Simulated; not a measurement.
# BaP2Zn2, PBE: a self-consistent calculation at fixed positions

Program: an electronic-structure code (development build), plane waves with its own PAW datasets. The cell matches entry 7221353 of the Crystallography Open Database, at 0.980 times its volume per atom.

## Input

Lengths are in Å, energies in eV and positions fractional. Keys for the starting density, mixing and convergence are left out.

```yaml
crystal:
  lattice:
    - [0.0, 3.991358, 0.0]
    - [3.991358, 0.0, 0.0]
    - [1.995679, 1.995679, -6.56851]
  atoms:
    - { symbol: Ba, position: [0.0, 0.0, 0.0] }
    - { symbol: P, position: [0.3607, 0.3607, 0.2786] }
    - { symbol: P, position: [0.6393, 0.6393, 0.7214] }
    - { symbol: Zn, position: [0.75, 0.25, 0.5] }
    - { symbol: Zn, position: [0.25, 0.75, 0.5] }
kpoints:
  mp_grid: { grid: [5, 5, 3], shift: [0.0, 0.0, 0.0] }
magnetization:
  spin_polarized: false
scf:
  occupations: { method: fermi_dirac }
  lower_state_search: "off"
hamiltonian:
  pseudopotentials: { kind: paw }
  xc: pbe
basis:
  ecutwfc: 420
```

## Result

- Free energy: -14102.3287 eV per cell, -2820.4657 eV per atom (its zero depends on the PAW datasets)
- Energy extrapolated to zero smearing: -14102.3224 eV per cell
- Valence electrons: 44
- k-points at the start of the run: 24
- Spin: not polarised

Electrons near each atom are the smooth valence density's integral over a sphere (radii in Å: Ba 1.40, P 1.39, Zn 1.40). The spheres may overlap, only waves up to 11 Å⁻¹ are summed, and the values aren't ionic charges.

| Atom | Electrons |
|---|---|
| Ba 1 | 7.38 |
| P 2 | 4.60 |
| P 3 | 4.60 |
| Zn 4 | 11.38 |
| Zn 5 | 11.38 |

Long-wave Fourier components of the smooth valence density, as its integral over the cell times exp(-iG·r), in electrons:

| h k l | d, Å | Re | Im |
|---|---|---|---|
| 0 0 1 | 6.569 | -15.7 | 0.00 |
| 0 1 0 | 3.819 | 1.30 | 0.00 |
| 0 1 1 | 3.819 | 1.31 | 0.00 |
| 1 0 0 | 3.819 | 1.30 | 0.00 |
| 1 0 1 | 3.819 | 1.31 | 0.00 |
| 0 0 2 | 3.284 | 17.4 | 0.00 |
| 0 1 2 | 2.950 | 6.34 | 0.00 |
| 0 1 -1 | 2.950 | 6.34 | 0.00 |
| 1 0 2 | 2.950 | 6.34 | 0.00 |
| 1 0 -1 | 2.950 | 6.34 | 0.00 |
| 1 1 1 | 2.822 | -10.1 | 0.00 |
| 1 -1 0 | 2.822 | -10.1 | 0.00 |
| 1 1 0 | 2.593 | 17.5 | 0.00 |
| 1 1 2 | 2.593 | 17.5 | 0.00 |

This state isn't known to be the ground state.
